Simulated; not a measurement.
# Na2Sr2Os2, a composed functional: a self-consistent calculation at fixed positions

Program: an electronic-structure code (development build), plane waves with its own PAW datasets. The cell is a known structure type with other elements put in, at an estimated volume. It was generated, and needn't be a real material.

## Input

Lengths are in Å, energies in eV and positions fractional. Keys for the starting density, mixing and convergence are left out.

```yaml
crystal:
  lattice:
    - [4.337034, 0.0, 0.0]
    - [-2.168517, 3.755986, 0.0]
    - [0.0, 0.0, 8.095666]
  atoms:
    - { symbol: Na, position: [0.3333, 0.6667, 0.25] }
    - { symbol: Na, position: [0.6666, 0.3333, 0.75] }
    - { symbol: Sr, position: [0.0, 0.0, 0.0] }
    - { symbol: Sr, position: [0.0, 0.0, 0.5] }
    - { symbol: Os, position: [0.3333, 0.6667, 0.75] }
    - { symbol: Os, position: [0.6666, 0.3333, 0.25] }
kpoints:
  mp_grid: { grid: [5, 5, 3], shift: [0.0, 0.0, 0.5] }
magnetization:
  spin_polarized: false
scf:
  occupations: { method: fermi_dirac, width: 0.0143 }
  lower_state_search: "off"
hamiltonian:
  pseudopotentials: { kind: paw }
  xc: { exchange: rpbe, correlation: vwn5 }
basis:
  ecutwfc: 420
```

## Result

- Free energy: -33156.5621 eV per cell, -5526.0937 eV per atom (its zero depends on the PAW datasets)
- Energy extrapolated to zero smearing: -33156.5549 eV per cell
- Valence electrons: 70
- k-points at the start of the run: 18
- Spin: not polarised

Electrons near each atom are the smooth valence density's integral over a sphere (radii in Å: Na 1.40, Sr 1.40, Os 1.40). The spheres may overlap, only waves up to 11 Å⁻¹ are summed, and the values aren't ionic charges.

| Atom | Electrons |
|---|---|
| Na 1 | 8.86 |
| Na 2 | 8.86 |
| Sr 3 | 8.18 |
| Sr 4 | 8.18 |
| Os 5 | 14.86 |
| Os 6 | 14.86 |

Long-wave Fourier components of the smooth valence density, as its integral over the cell times exp(-iG·r), in electrons:

| h k l | d, Å | Re | Im |
|---|---|---|---|
| 0 0 2 | 4.048 | -25.9 | 0.00 |
| 0 1 0 | 3.756 | -6.60 | 0.00 |
| 1 0 0 | 3.756 | -6.61 | -0.01 |
| 1 -1 0 | 3.756 | -6.61 | -0.01 |
| 0 1 1 | 3.407 | -5.92 | 0.00 |
| 0 1 -1 | 3.407 | 5.92 | 0.00 |
| 1 0 1 | 3.407 | 5.91 | 0.00 |
| 1 0 -1 | 3.407 | -5.91 | 0.00 |
| 1 -1 1 | 3.407 | -5.91 | 0.00 |
| 1 -1 -1 | 3.407 | 5.91 | 0.00 |
| 0 1 2 | 2.753 | 23.1 | 0.00 |
| 0 1 -2 | 2.753 | 23.1 | 0.00 |
| 1 0 2 | 2.753 | 23.1 | 0.00 |
| 1 0 -2 | 2.753 | 23.1 | 0.00 |

This state isn't known to be the ground state.
